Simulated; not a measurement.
# HgF2Cl2, a composed functional: a self-consistent calculation at fixed positions

Program: an electronic-structure code (development build), plane waves with its own PAW datasets. The cell is a known structure type with other elements put in, at an estimated volume. It was generated, and needn't be a real material.

## Input

Lengths are in Å, energies in eV and positions fractional. Keys for the starting density, mixing and convergence are left out.

```yaml
crystal:
  lattice:
    - [4.089283, 4.089283, 0.0]
    - [4.089283, -4.089283, 0.0]
    - [0.0, 0.0, -4.089283]
  atoms:
    - { symbol: Hg, position: [0.0, 0.0, 0.0] }
    - { symbol: F, position: [0.25, 0.75, 0.0] }
    - { symbol: F, position: [0.75, 0.25, 0.0] }
    - { symbol: Cl, position: [0.25, 0.25, 0.5] }
    - { symbol: Cl, position: [0.75, 0.75, 0.5] }
kpoints:
  mp_grid: { grid: [3, 3, 5], shift: [0.5, 0.5, 0.5] }
magnetization:
  spin_polarized: false
scf:
  occupations: { method: methfessel_paxton, width: 0.1842 }
  lower_state_search: "off"
hamiltonian:
  pseudopotentials: { kind: paw }
  xc: { exchange: { pbe: 0.13, rpw86: 0.87 }, correlation: pbe }
basis:
  ecutwfc: 420
```

## Result

- Free energy: -17694.9675 eV per cell, -3538.9935 eV per atom (its zero depends on the PAW datasets)
- Energy extrapolated to zero smearing: -17694.9684 eV per cell
- Valence electrons: 48
- k-points at the start of the run: 12
- Spin: not polarised

Electrons near each atom are the smooth valence density's integral over a sphere (radii in Å: Hg 1.40, F 0.96, Cl 1.28). The spheres may overlap, only waves up to 11 Å⁻¹ are summed, and the values aren't ionic charges.

| Atom | Electrons |
|---|---|
| Hg 1 | 18.39 |
| F 2 | 6.56 |
| F 3 | 6.56 |
| Cl 4 | 5.91 |
| Cl 5 | 5.91 |

Long-wave Fourier components of the smooth valence density, as its integral over the cell times exp(-iG·r), in electrons:

| h k l | d, Å | Re | Im |
|---|---|---|---|
| 0 1 0 | 5.783 | 17.1 | 0.00 |
| 1 0 0 | 5.783 | 17.1 | 0.00 |
| 0 0 1 | 4.089 | 17.8 | 0.00 |
| 1 1 0 | 4.089 | 17.8 | 0.00 |
| 1 -1 0 | 4.089 | 12.0 | 0.00 |
| 0 1 1 | 3.339 | 13.3 | 0.00 |
| 0 1 -1 | 3.339 | 13.3 | 0.00 |
| 1 0 1 | 3.339 | 13.3 | 0.00 |
| 1 0 -1 | 3.339 | 13.3 | 0.00 |
| 0 2 0 | 2.892 | -5.06 | 0.00 |
| 1 1 1 | 2.892 | 29.0 | 0.00 |
| 1 1 -1 | 2.892 | 29.0 | 0.00 |
| 1 -1 1 | 2.892 | -5.08 | 0.00 |
| 1 -1 -1 | 2.892 | -5.08 | 0.00 |

This state isn't known to be the ground state.
